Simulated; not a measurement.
# P2AuCa2, PBE: a self-consistent calculation at fixed positions

Program: an electronic-structure code (development build), plane waves with its own PAW datasets. The cell is a crystal's, with a point defect. It was generated, and needn't be a real material.

## Input

Lengths are in Å, energies in eV and positions fractional. Keys for the starting density, mixing and convergence are left out.

```yaml
crystal:
  lattice:
    - [4.177603, -0.020348, 0.004065]
    - [-2.106423, 3.665956, 0.017918]
    - [0.007536, 0.042708, 7.623547]
  atoms:
    - { symbol: P, position: [0.350275, 0.656411, 0.736194] }
    - { symbol: P, position: [0.643537, 0.316189, 0.244843] }
    - { symbol: Au, position: [0.689288, 0.320435, 0.750376] }
    - { symbol: Ca, position: [0.998291, 0.981237, 0.001937] }
    - { symbol: Ca, position: [0.964638, 0.984996, 0.499116] }
kpoints:
  mp_grid: { grid: [5, 5, 3], shift: [0.5, 0.5, 0.0] }
magnetization:
  spin_polarized: false
scf:
  occupations: { method: fermi_dirac }
  lower_state_search: "off"
hamiltonian:
  pseudopotentials: { kind: paw }
  xc: pbe
basis:
  ecutwfc: 420
```

## Result

- Free energy: -18298.3184 eV per cell, -3659.6637 eV per atom (its zero depends on the PAW datasets)
- Energy extrapolated to zero smearing: -18298.2679 eV per cell
- Valence electrons: 49
- k-points at the start of the run: 38
- Spin: not polarised

Electrons near each atom are the smooth valence density's integral over a sphere (radii in Å: P 1.39, Au 1.40, Ca 1.40). The spheres may overlap, only waves up to 11 Å⁻¹ are summed, and the values aren't ionic charges.

| Atom | Electrons |
|---|---|
| P 1 | 4.80 |
| P 2 | 4.22 |
| Au 3 | 18.11 |
| Ca 4 | 8.43 |
| Ca 5 | 8.46 |

Long-wave Fourier components of the smooth valence density, as its integral over the cell times exp(-iG·r), in electrons:

| h k l | d, Å | Re | Im |
|---|---|---|---|
| 0 0 1 | 7.623 | -0.20 | 17.2 |
| 0 0 2 | 3.812 | -5.93 | -0.67 |
| 0 1 0 | 3.655 | 4.59 | -11.1 |
| 1 -1 0 | 3.642 | 1.55 | -9.66 |
| 1 0 0 | 3.612 | 4.59 | 14.0 |
| 0 1 1 | 3.310 | 7.69 | -5.96 |
| 1 -1 -1 | 3.291 | -5.26 | 6.69 |
| 0 1 -1 | 3.282 | -7.59 | 5.67 |
| 1 -1 1 | 3.282 | 5.33 | -10.1 |
| 1 0 1 | 3.273 | -8.08 | -5.72 |
| 1 0 -1 | 3.255 | 8.48 | 3.65 |
| 0 1 2 | 2.653 | 15.8 | 10.5 |
| 1 -1 -2 | 2.638 | 17.7 | 7.52 |
| 1 0 2 | 2.631 | 14.9 | -8.17 |

This state isn't known to be the ground state.
